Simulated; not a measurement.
# Li2Se4Al2, r2SCAN: a self-consistent calculation at fixed positions

Program: an electronic-structure code (development build), plane waves with its own PAW datasets. The cell is a known structure type with other elements put in, at an estimated volume. It was generated, and needn't be a real material.

## Input

Lengths are in Å, energies in eV and positions fractional. Keys for the starting density, mixing and convergence are left out.

```yaml
crystal:
  lattice:
    - [0.0, 0.0, 5.927215]
    - [3.809817, -3.809817, 2.963608]
    - [3.809817, 3.809817, -2.963608]
  atoms:
    - { symbol: Li, position: [0.25, 0.0, 0.0] }
    - { symbol: Li, position: [0.75, 0.0, 0.0] }
    - { symbol: Se, position: [0.6667, 0.5, 0.8334] }
    - { symbol: Se, position: [0.1667, 0.1666, 0.5] }
    - { symbol: Se, position: [0.3333, 0.5, 0.1666] }
    - { symbol: Se, position: [0.8333, 0.8334, 0.5] }
    - { symbol: Al, position: [0.75, 0.5, 0.5] }
    - { symbol: Al, position: [0.25, 0.5, 0.5] }
kpoints:
  mp_grid: { grid: [4, 4, 4], shift: [0.0, 0.5, 0.5] }
magnetization:
  spin_polarized: false
scf:
  occupations: { method: methfessel_paxton, width: 0.24 }
  lower_state_search: "off"
hamiltonian:
  pseudopotentials: { kind: paw }
  xc: r2scan
basis:
  ecutwfc: 500
```

## Result

- Free energy: -23412.1220 eV per cell, -2926.5152 eV per atom (its zero depends on the PAW datasets)
- Energy extrapolated to zero smearing: -23412.1220 eV per cell
- Valence electrons: 76
- k-points at the start of the run: 11
- Spin: not polarised

Electrons near each atom are the smooth valence density's integral over a sphere (radii in Å: Li 1.40, Se 1.40, Al 1.40). The spheres may overlap, only waves up to 11 Å⁻¹ are summed, and the values aren't ionic charges.

| Atom | Electrons |
|---|---|
| Li 1 | 2.26 |
| Li 2 | 2.26 |
| Se 3 | 15.23 |
| Se 4 | 15.23 |
| Se 5 | 15.23 |
| Se 6 | 15.23 |
| Al 7 | 2.54 |
| Al 8 | 2.54 |

Long-wave Fourier components of the smooth valence density, as the integral over the cell of the density times exp(-iG·r), in electrons:

| h k l | d, Å | Re | Im |
|---|---|---|---|
| 0 0 1 | 5.388 | -12.9 | 0.00 |
| 0 1 0 | 5.388 | -12.9 | 0.00 |
| 0 1 -1 | 3.810 | -19.1 | 0.00 |
| 0 1 1 | 3.810 | -19.1 | 0.00 |
| 2 1 -1 | 2.964 | 39.2 | 0.00 |
| 1 0 1 | 2.954 | -32.6 | 0.00 |
| 1 0 -2 | 2.954 | 32.6 | 0.00 |
| 1 1 1 | 2.954 | 32.6 | 0.00 |
| 1 -1 0 | 2.954 | 32.6 | 0.00 |
| 1 -1 -1 | 2.954 | -32.6 | 0.00 |
| 1 1 -2 | 2.954 | -32.6 | 0.00 |
| 1 2 0 | 2.954 | -32.6 | 0.00 |
| 1 2 -1 | 2.954 | 32.6 | 0.00 |
| 0 0 2 | 2.694 | 13.7 | 0.00 |

This state isn't known to be the ground state.
